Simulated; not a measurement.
# Sb2P2O10, r2SCAN: a self-consistent calculation at fixed positions

Program: an electronic-structure code (development build), plane waves with its own PAW datasets. The cell is a slab in vacuum. It was generated, and needn't be a real material.

## Input

Lengths are in Å, energies in eV and positions fractional. Keys for the starting density, mixing and convergence are left out.

```yaml
crystal:
  lattice:
    - [5.393081, 0.0, 0.0]
    - [-2.04698, -6.921967, 0.0]
    - [0.0, 0.0, 20.96404448]
  atoms:
    - { symbol: Sb, position: [0.882723, 0.91226, 0.50243992] }
    - { symbol: Sb, position: [0.891002, 0.38181, 0.49923687] }
    - { symbol: P, position: [0.465659, 0.033663, 0.57690313] }
    - { symbol: P, position: [0.302183, 0.713182, 0.42110558] }
    - { symbol: O, position: [0.225511, 0.535852, 0.46866533] }
    - { symbol: O, position: [0.101333, 0.829569, 0.42990157] }
    - { symbol: O, position: [0.539614, 0.195927, 0.53464789] }
    - { symbol: O, position: [0.661064, 0.917437, 0.57404737] }
    - { symbol: O, position: [0.724573, 0.377205, 0.40545611] }
    - { symbol: O, position: [0.187289, 0.928465, 0.55854843] }
    - { symbol: O, position: [0.045395, 0.367229, 0.59454389] }
    - { symbol: O, position: [0.587181, 0.86168, 0.4375144] }
    - { symbol: O, position: [0.956289, 0.151761, 0.47463668] }
    - { symbol: O, position: [0.757073, 0.606768, 0.52639765] }
kpoints:
  mp_grid: { grid: [4, 3, 1], shift: [0.0, 0.5, 0.0] }
magnetization:
  spin_polarized: false
scf:
  occupations: { method: fermi_dirac }
  lower_state_search: "off"
hamiltonian:
  pseudopotentials: { kind: paw }
  xc: r2scan
efield:
  axis: 3
  dipole_correction: true
basis:
  ecutwfc: 500
```

## Result

- Free energy: -20188.3858 eV per cell, -1442.0276 eV per atom (its zero depends on the PAW datasets)
- Energy extrapolated to zero smearing: -20188.1743 eV per cell
- Valence electrons: 100
- k-points at the start of the run: 7
- Spin: not polarised

Electrons near each atom are the smooth valence density's integral over a sphere (radii in Å: Sb 1.40, P 1.39, O 0.95). The spheres may overlap, only waves up to 11 Å⁻¹ are summed, and the values aren't ionic charges.

| Atom | Electrons |
|---|---|
| Sb 1 | 13.94 |
| Sb 2 | 13.60 |
| P 3 | 8.89 |
| P 4 | 7.31 |
| O 5 | 5.90 |
| O 6 | 5.87 |
| O 7 | 6.02 |
| O 8 | 5.98 |
| O 9 | 5.34 |
| O 10 | 5.95 |
| O 11 | 5.35 |
| O 12 | 5.80 |
| O 13 | 5.98 |
| O 14 | 5.59 |

Long-wave Fourier components of the smooth valence density, as the integral over the cell of the density times exp(-iG·r), in electrons:

| h k l | d, Å | Re | Im |
|---|---|---|---|
| 0 0 1 | 20.964 | -93.2 | 0.24 |
| 0 0 2 | 10.482 | 75.0 | -0.47 |
| 0 0 3 | 6.988 | -50.8 | 0.68 |
| 0 1 0 | 6.922 | 7.81 | 2.05 |
| 0 1 1 | 6.573 | -3.76 | 2.07 |
| 0 1 -1 | 6.573 | -11.2 | -5.95 |
| 0 1 2 | 5.776 | 0.04 | -5.46 |
| 0 1 -2 | 5.776 | 12.7 | 8.39 |
| 0 0 4 | 5.241 | 27.3 | -0.83 |
| 1 0 0 | 5.172 | 18.2 | 17.7 |
| 1 0 1 | 5.021 | -17.7 | -17.3 |
| 1 0 -1 | 5.021 | -18.0 | -17.2 |
| 0 1 3 | 4.918 | 2.87 | 7.75 |
| 0 1 -3 | 4.918 | -11.5 | -8.41 |

This state isn't known to be the ground state.
